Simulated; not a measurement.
# Cu2As2O7, PBE: a self-consistent calculation at fixed positions

Program: an electronic-structure code (development build), plane waves with its own PAW datasets. The cell is strained, with displaced atoms. It was generated, and needn't be a real material.

## Input

Lengths are in Å, energies in eV and positions fractional. Keys for the starting density, mixing and convergence are left out.

```yaml
crystal:
  lattice:
    - [3.409844, 3.993159, 0.024304]
    - [3.380304, -3.967826, 0.042893]
    - [1.564615, 0.016254, -4.47678]
  atoms:
    - { symbol: Cu, position: [0.317743, 0.690008, 0.492695], spin: 1.0 }
    - { symbol: Cu, position: [0.683424, 0.312358, 0.500815], spin: 1.0 }
    - { symbol: As, position: [0.198613, 0.201217, 0.101661] }
    - { symbol: As, position: [0.793727, 0.788761, 0.905426] }
    - { symbol: O, position: [0.003685, 0.99674, 0.997834] }
    - { symbol: O, position: [0.394648, 0.405587, 0.755465] }
    - { symbol: O, position: [0.599862, 0.599662, 0.242121] }
    - { symbol: O, position: [0.390214, 0.069127, 0.297456] }
    - { symbol: O, position: [0.940542, 0.610416, 0.69609] }
    - { symbol: O, position: [0.605791, 0.935924, 0.692918] }
    - { symbol: O, position: [0.053421, 0.389245, 0.297072] }
kpoints:
  mp_grid: { grid: [4, 4, 4], shift: [0.0, 0.0, 0.5] }
magnetization:
  spin_polarized: true
scf:
  occupations: { method: gaussian, width: 0.0147 }
hamiltonian:
  pseudopotentials: { kind: paw }
  xc: pbe
total_charge: 1
basis:
  ecutwfc: 420
```

## Result

- Free energy: -26934.2233 eV per cell, -2448.5658 eV per atom (its zero depends on the PAW datasets)
- Energy extrapolated to zero smearing: -26934.2232 eV per cell
- Valence electrons: 109
- k-points at the start of the run: 32
- Spin: collinear
- Total spin moment of the cell: about 0.5 μB

Electrons near each atom are the smooth valence density's integral over a sphere (radii in Å: Cu 1.40, As 1.40, O 0.95). The spheres may overlap, only waves up to 11 Å⁻¹ are summed, and the values aren't ionic charges. The spin moments are the program's own, from other spheres that don't overlap.

| Atom | Electrons | Spin moment, μB |
|---|---|---|
| Cu 1 | 19.09 | 0.31 |
| Cu 2 | 19.07 | 0.03 |
| As 3 | 17.22 | 0.00 |
| As 4 | 17.00 | 0.00 |
| O 5 | 6.14 | 0.00 |
| O 6 | 5.74 | 0.03 |
| O 7 | 5.79 | 0.03 |
| O 8 | 5.78 | 0.03 |
| O 9 | 5.77 | 0.03 |
| O 10 | 5.70 | 0.01 |
| O 11 | 5.78 | 0.01 |

Long-wave Fourier components of the smooth valence density, as its integral over the cell times exp(-iG·r), in electrons:

| h k l | d, Å | Re | Im |
|---|---|---|---|
| 1 0 0 | 5.017 | -8.07 | 0.03 |
| 0 1 0 | 4.990 | -7.85 | 0.39 |
| 0 0 1 | 4.492 | -14.5 | -1.20 |
| 1 -1 0 | 3.980 | 6.04 | -0.37 |
| 1 0 1 | 3.868 | 6.17 | -0.11 |
| 0 1 1 | 3.841 | 4.91 | 0.02 |
| 1 1 0 | 3.216 | 2.20 | -1.45 |
| 1 1 1 | 3.133 | -52.7 | -0.95 |
| 0 1 -1 | 2.993 | 32.6 | 0.51 |
| 1 0 -1 | 2.991 | 34.5 | 0.04 |
| 1 -1 1 | 2.986 | 43.5 | -0.15 |
| 1 -1 -1 | 2.972 | 42.7 | -0.32 |
| 2 0 0 | 2.508 | -18.3 | -0.40 |
| 0 2 0 | 2.495 | -20.6 | -0.75 |

This state isn't known to be the ground state.
